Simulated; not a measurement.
# O8K4As4, PBE: a self-consistent calculation at fixed positions

Program: an electronic-structure code (development build), plane waves with its own PAW datasets. The cell is strained, with displaced atoms. It was generated, and needn't be a real material.

## Input

Lengths are in Å, energies in eV and positions fractional. Keys for the starting density, mixing and convergence are left out.

```yaml
crystal:
  lattice:
    - [7.316249, 0.028875, -0.003042]
    - [0.030204, 7.625829, -0.000493]
    - [-0.002294, -0.000355, 5.528725]
  atoms:
    - { symbol: O, position: [0.281385, 0.074191, 0.311004] }
    - { symbol: O, position: [0.738212, 0.926829, 0.753481] }
    - { symbol: O, position: [0.268481, 0.437913, 0.780356] }
    - { symbol: O, position: [0.705219, 0.557273, 0.244349] }
    - { symbol: K, position: [0.380953, 0.399552, 0.247854] }
    - { symbol: K, position: [0.630426, 0.607202, 0.781006] }
    - { symbol: K, position: [0.355712, 0.093065, 0.755804] }
    - { symbol: K, position: [0.651393, 0.907911, 0.26036] }
    - { symbol: O, position: [0.260185, 0.742013, 0.997549] }
    - { symbol: O, position: [0.749206, 0.255383, 0.492364] }
    - { symbol: O, position: [0.742998, 0.244106, 0.998107] }
    - { symbol: O, position: [0.290935, 0.73063, 0.516267] }
    - { symbol: As, position: [0.151939, 0.837051, 0.260504] }
    - { symbol: As, position: [0.867549, 0.134495, 0.749686] }
    - { symbol: As, position: [0.150856, 0.600264, 0.746761] }
    - { symbol: As, position: [0.866626, 0.367819, 0.271637] }
kpoints:
  mp_grid: { grid: [3, 3, 3], shift: [0.5, 0.0, 0.0] }
magnetization:
  spin_polarized: false
scf:
  occupations: { method: fermi_dirac, width: 0.0441 }
  lower_state_search: "off"
hamiltonian:
  pseudopotentials: { kind: paw }
  xc: pbe
basis:
  ecutwfc: 420
```

## Result

- Free energy: -30117.2784 eV per cell, -1882.3299 eV per atom (its zero depends on the PAW datasets)
- Energy extrapolated to zero smearing: -30117.2784 eV per cell
- Valence electrons: 144
- k-points at the start of the run: 14
- Spin: not polarised

Electrons near each atom are the smooth valence density's integral over a sphere (radii in Å: O 0.95, K 1.40, As 1.40). The spheres may overlap, only waves up to 11 Å⁻¹ are summed, and the values aren't ionic charges.

| Atom | Electrons |
|---|---|
| O 1 | 5.51 |
| O 2 | 5.60 |
| O 3 | 5.99 |
| O 4 | 5.61 |
| K 5 | 7.87 |
| K 6 | 7.85 |
| K 7 | 7.86 |
| K 8 | 7.84 |
| O 9 | 5.73 |
| O 10 | 5.79 |
| O 11 | 5.67 |
| O 12 | 5.67 |
| As 13 | 14.42 |
| As 14 | 14.66 |
| As 15 | 15.76 |
| As 16 | 14.81 |

Long-wave Fourier components of the smooth valence density, as the integral over the cell of the density times exp(-iG·r), in electrons:

| h k l | d, Å | Re | Im |
|---|---|---|---|
| 0 1 0 | 7.626 | -4.76 | -0.55 |
| 1 0 0 | 7.316 | 7.65 | -1.26 |
| 0 0 1 | 5.529 | -2.30 | 0.70 |
| 1 1 0 | 5.300 | 28.7 | 0.57 |
| 1 -1 0 | 5.259 | -29.6 | 7.11 |
| 0 1 -1 | 4.476 | -3.54 | 0.57 |
| 0 1 1 | 4.476 | -1.41 | 2.20 |
| 1 0 -1 | 4.413 | -3.73 | -0.65 |
| 1 0 1 | 4.409 | 0.63 | 2.86 |
| 1 1 -1 | 3.827 | 23.8 | 5.46 |
| 1 1 1 | 3.825 | -23.2 | 1.52 |
| 0 2 0 | 3.813 | -2.42 | -2.54 |
| 1 -1 -1 | 3.811 | 32.5 | -1.59 |
| 1 -1 1 | 3.809 | -26.5 | 4.31 |

This state isn't known to be the ground state.
